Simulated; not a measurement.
# CoRb2F6, r2SCAN: a self-consistent calculation at fixed positions

Program: an electronic-structure code (development build), plane waves with its own PAW datasets. The cell is a known structure type with other elements put in, at an estimated volume. It was generated, and needn't be a real material.

## Input

Lengths are in Å, energies in eV and positions fractional. Keys for the starting density, mixing and convergence are left out.

```yaml
crystal:
  lattice:
    - [0.0, 4.25119263, 4.25119263]
    - [4.25119263, 0.0, 4.25119263]
    - [4.25119263, 4.25119263, 0.0]
  atoms:
    - { symbol: Co, position: [0.0, 0.0, 0.0], spin: 5.0 }
    - { symbol: Rb, position: [0.25, 0.25, 0.25] }
    - { symbol: Rb, position: [0.75, 0.75, 0.75] }
    - { symbol: F, position: [0.782956758, 0.217043242, 0.217043242] }
    - { symbol: F, position: [0.217043242, 0.782956758, 0.782956758] }
    - { symbol: F, position: [0.217043242, 0.782956758, 0.217043242] }
    - { symbol: F, position: [0.782956758, 0.217043242, 0.782956758] }
    - { symbol: F, position: [0.217043242, 0.217043242, 0.782956758] }
    - { symbol: F, position: [0.782956758, 0.782956758, 0.217043242] }
kpoints:
  mp_grid: { grid: [4, 4, 4], shift: [0.0, 0.0, 0.0] }
magnetization:
  spin_polarized: true
scf:
  occupations: { method: fermi_dirac }
hamiltonian:
  pseudopotentials: { kind: paw }
  xc: r2scan
basis:
  ecutwfc: 500
```

## Result

- Free energy: -16551.6383 eV per cell, -1839.0709 eV per atom (its zero depends on the PAW datasets)
- Energy extrapolated to zero smearing: -16551.6363 eV per cell
- Valence electrons: 77
- k-points at the start of the run: 36 (the crystal's symmetry wasn't imposed)
- Spin: collinear
- Total spin moment of the cell: about 1.0 μB

Electrons near each atom are the smooth valence density's integral over a sphere (radii in Å: Co 1.39, Rb 1.40, F 0.96). The spheres may overlap, only waves up to 11 Å⁻¹ are summed, and the values aren't ionic charges. The spin moments are the program's own, from other spheres that don't overlap.

| Atom | Electrons | Spin moment, μB |
|---|---|---|
| Co 1 | 18.00 | 0.88 |
| Rb 2 | 7.47 | 0.00 |
| Rb 3 | 7.47 | 0.00 |
| F 4 | 6.69 | 0.01 |
| F 5 | 6.69 | 0.01 |
| F 6 | 6.69 | 0.01 |
| F 7 | 6.69 | 0.01 |
| F 8 | 6.69 | 0.01 |
| F 9 | 6.69 | 0.01 |

Long-wave Fourier components of the smooth valence density, as its integral over the cell times exp(-iG·r), in electrons:

| h k l | d, Å | Re | Im |
|---|---|---|---|
| 0 0 1 | 4.909 | 22.5 | 0.00 |
| 0 1 0 | 4.909 | 22.5 | 0.00 |
| 1 0 0 | 4.909 | 22.5 | 0.00 |
| 1 1 1 | 4.909 | 22.5 | 0.00 |
| 0 1 1 | 4.251 | 15.8 | 0.00 |
| 1 0 1 | 4.251 | 15.8 | 0.00 |
| 1 1 0 | 4.251 | 15.8 | 0.00 |
| 0 1 -1 | 3.006 | 11.5 | 0.00 |
| 1 0 -1 | 3.006 | 11.4 | 0.00 |
| 1 1 2 | 3.006 | 11.4 | 0.00 |
| 1 2 1 | 3.006 | 11.5 | 0.00 |
| 1 -1 0 | 3.006 | 11.5 | 0.00 |
| 2 1 1 | 3.006 | 11.4 | 0.00 |
| 0 1 2 | 2.564 | 9.48 | 0.00 |

This state isn't known to be the ground state.
